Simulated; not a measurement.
# NiGa2, a composed functional: a self-consistent calculation at fixed positions

Program: an electronic-structure code (development build), plane waves with its own PAW datasets. The system is an isolated atom, molecule or cluster in a periodic box.

## Input

Lengths are in Å, energies in eV and positions fractional. Keys for the starting density, mixing and convergence are left out.

```yaml
crystal:
  lattice:
    - [15.520133, 0.0, 0.0]
    - [0.0, 15.520133, 0.0]
    - [0.0, 0.0, 15.520133]
  atoms:
    - { symbol: Ni, position: [0.5, 0.5, 0.5], spin: 2 }
    - { symbol: Ga, position: [0.5, 0.5, 0.648490547] }
    - { symbol: Ga, position: [0.626278508, 0.572892291, 0.457922596] }
kpoints:
  mp_grid: { grid: [1, 1, 1], shift: [0.0, 0.0, 0.0] }
magnetization:
  spin_polarized: true
scf:
  occupations: { method: fermi_dirac, width: 0.0152 }
hamiltonian:
  pseudopotentials: { kind: paw }
  xc:
    exchange: { pbe: { weight: 1.0, kappa: 1.196, mu: 0.2423 } }
    correlation: pbesol
basis:
  ecutwfc: 420
```

## Result

- Free energy: -13461.0061 eV per cell, -4487.0020 eV per atom (its zero depends on the PAW datasets)
- Energy extrapolated to zero smearing: -13461.0061 eV per cell
- Valence electrons: 44
- k-points at the start of the run: 1
- Spin: collinear, with every site's spin moment under 0.01 μB

Electrons near each atom are the smooth valence density's integral over a sphere (radii in Å: Ni 1.38, Ga 1.40). The spheres may overlap, only waves up to 11 Å⁻¹ are summed, and the values aren't ionic charges.

| Atom | Electrons |
|---|---|
| Ni 1 | 17.37 |
| Ga 2 | 11.68 |
| Ga 3 | 11.65 |

Long-wave Fourier components of the smooth valence density, as its integral over the cell times exp(-iG·r), in electrons:

| h k l | d, Å | Re | Im |
|---|---|---|---|
| 0 0 1 | 15.520 | -37.7 | 6.89 |
| 0 1 0 | 15.520 | -42.0 | 5.64 |
| 1 0 0 | 15.520 | -39.5 | 9.07 |
| 0 1 1 | 10.974 | 37.3 | -12.5 |
| 0 1 -1 | 10.974 | 34.4 | 1.78 |
| 1 0 1 | 10.974 | 35.9 | -16.4 |
| 1 0 -1 | 10.974 | 31.2 | -0.83 |
| 1 1 0 | 10.974 | 34.1 | -11.8 |
| 1 -1 0 | 10.974 | 41.9 | -4.13 |
| 1 1 1 | 8.961 | -31.5 | 20.2 |
| 1 1 -1 | 8.961 | -25.4 | 2.35 |
| 1 -1 1 | 8.961 | -37.0 | 10.8 |
| 1 -1 -1 | 8.961 | -34.8 | -2.94 |
| 0 0 2 | 7.760 | 24.2 | -5.40 |

This state isn't known to be the ground state.
